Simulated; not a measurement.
# YCdN3O6, r2SCAN: a self-consistent calculation at fixed positions

Program: an electronic-structure code (development build), plane waves with its own PAW datasets. The cell is a known structure type with other elements put in, then strained and with its atoms displaced. It was generated, and needn't be a real material.

## Input

Lengths are in Å, energies in eV and positions fractional. Keys for the starting density, mixing and convergence are left out.

```yaml
crystal:
  lattice:
    - [5.326578, 0.015434, -0.015727]
    - [0.015434, 5.293027, -0.002652]
    - [-0.015727, -0.002652, 5.291547]
  atoms:
    - { symbol: "Y", position: [0.001673, 0.992962, 0.013294] }
    - { symbol: Cd, position: [0.499934, 0.495628, 0.492455] }
    - { symbol: "N", position: [0.002039, 0.523332, 0.491816] }
    - { symbol: "N", position: [0.482525, 0.993691, 0.500772] }
    - { symbol: "N", position: [0.505828, 0.512233, 0.997351] }
    - { symbol: O, position: [0.003402, 0.232557, 0.487879] }
    - { symbol: O, position: [0.991598, 0.749434, 0.500557] }
    - { symbol: O, position: [0.48623, 0.000185, 0.23302] }
    - { symbol: O, position: [0.493356, 0.983192, 0.76069] }
    - { symbol: O, position: [0.232806, 0.501849, 0.989791] }
    - { symbol: O, position: [0.756808, 0.492124, 0.0138] }
kpoints:
  mp_grid: { grid: [4, 4, 4], shift: [0.0, 0.0, 0.0] }
magnetization:
  spin_polarized: false
scf:
  occupations: { method: fermi_dirac }
  lower_state_search: "off"
hamiltonian:
  pseudopotentials: { kind: paw }
  xc: r2scan
total_charge: 2
basis:
  ecutwfc: 500
```

## Result

- Free energy: -16684.5227 eV per cell, -1516.7748 eV per atom (its zero depends on the PAW datasets)
- Energy extrapolated to zero smearing: -16684.2902 eV per cell
- Valence electrons: 80
- k-points at the start of the run: 36
- Spin: not polarised

Electrons near each atom are the smooth valence density's integral over a sphere (radii in Å: Y 1.40, Cd 1.40, N 1.02, O 0.95). The spheres may overlap, only waves up to 11 Å⁻¹ are summed, and the values aren't ionic charges.

| Atom | Electrons |
|---|---|
| Y 1 | 8.20 |
| Cd 2 | 18.34 |
| N 3 | 5.45 |
| N 4 | 5.07 |
| N 5 | 5.08 |
| O 6 | 5.40 |
| O 7 | 5.94 |
| O 8 | 5.53 |
| O 9 | 5.57 |
| O 10 | 5.48 |
| O 11 | 5.65 |

Long-wave Fourier components of the smooth valence density, as its integral over the cell times exp(-iG·r), in electrons:

| h k l | d, Å | Re | Im |
|---|---|---|---|
| 1 0 0 | 5.326 | -12.8 | -1.04 |
| 0 1 0 | 5.293 | -12.9 | 1.24 |
| 0 0 1 | 5.292 | -12.6 | -2.11 |
| 1 1 0 | 3.765 | 7.94 | -1.06 |
| 1 0 -1 | 3.765 | 7.45 | 0.80 |
| 0 1 -1 | 3.744 | 9.20 | -0.12 |
| 1 -1 0 | 3.744 | 7.93 | -1.24 |
| 1 0 1 | 3.743 | 8.41 | -0.13 |
| 0 1 1 | 3.740 | 7.35 | 0.62 |
| 1 1 -1 | 3.075 | 0.22 | 0.19 |
| 1 -1 -1 | 3.061 | -0.59 | 1.78 |
| 1 1 1 | 3.061 | -1.16 | -1.61 |
| 1 -1 1 | 3.051 | -2.65 | -0.03 |
| 2 0 0 | 2.663 | 32.7 | 0.99 |

This state isn't known to be the ground state.
